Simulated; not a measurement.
# Ga2Ca2N2, RPBE: a self-consistent calculation at fixed positions

Program: an electronic-structure code (development build), plane waves with its own PAW datasets. The cell is strained, with displaced atoms. It was generated, and needn't be a real material.

## Input

Lengths are in Å, energies in eV and positions fractional. Keys for the starting density, mixing and convergence are left out.

```yaml
crystal:
  lattice:
    - [3.723263, -0.022806, 0.026804]
    - [-0.022806, 3.555126, -0.010538]
    - [0.056746, -0.02231, 7.765566]
  atoms:
    - { symbol: Ga, position: [0.982682, 0.532407, 0.07878] }
    - { symbol: Ga, position: [0.509835, 0.977956, 0.900657] }
    - { symbol: Ca, position: [0.964214, 0.507385, 0.649029] }
    - { symbol: Ca, position: [0.509341, 0.997458, 0.348663] }
    - { symbol: "N", position: [0.969256, 0.502901, 0.334469] }
    - { symbol: "N", position: [0.484493, 0.985452, 0.675313] }
kpoints:
  mp_grid: { grid: [5, 5, 3], shift: [0.5, 0.0, 0.5] }
magnetization:
  spin_polarized: false
scf:
  occupations: { method: gaussian, width: 0.0519 }
  lower_state_search: "off"
hamiltonian:
  pseudopotentials: { kind: paw }
  xc: rpbe
total_charge: -1
basis:
  ecutwfc: 420
```

## Result

- Free energy: -11984.9556 eV per cell, -1997.4926 eV per atom (its zero depends on the PAW datasets)
- Energy extrapolated to zero smearing: -11984.9540 eV per cell
- Valence electrons: 57
- k-points at the start of the run: 38
- Spin: not polarised

Electrons near each atom are the smooth valence density's integral over a sphere (radii in Å: Ga 1.40, Ca 1.40, N 1.02). The spheres may overlap, only waves up to 11 Å⁻¹ are summed, and the values aren't ionic charges.

| Atom | Electrons |
|---|---|
| Ga 1 | 12.17 |
| Ga 2 | 12.60 |
| Ca 3 | 8.64 |
| Ca 4 | 8.61 |
| N 5 | 4.79 |
| N 6 | 4.95 |

Long-wave Fourier components of the smooth valence density, as its integral over the cell times exp(-iG·r), in electrons:

| h k l | d, Å | Re | Im |
|---|---|---|---|
| 0 0 1 | 7.765 | 5.52 | 1.38 |
| 0 0 2 | 3.882 | 0.41 | 1.40 |
| 1 0 0 | 3.723 | -0.26 | 3.98 |
| 0 1 0 | 3.555 | 0.10 | 4.21 |
| 1 0 1 | 3.376 | 0.75 | -6.74 |
| 1 0 -1 | 3.338 | 0.16 | 7.03 |
| 0 1 -1 | 3.239 | -0.02 | -4.27 |
| 0 1 1 | 3.225 | -0.52 | 8.90 |
| 1 0 2 | 2.707 | 2.76 | -19.3 |
| 1 0 -2 | 2.668 | 2.20 | 19.4 |
| 0 1 -2 | 2.629 | -2.98 | -17.9 |
| 0 1 2 | 2.614 | -1.68 | 19.9 |
| 0 0 3 | 2.588 | 14.2 | -0.71 |
| 1 -1 0 | 2.587 | -31.7 | -2.51 |

This state isn't known to be the ground state.
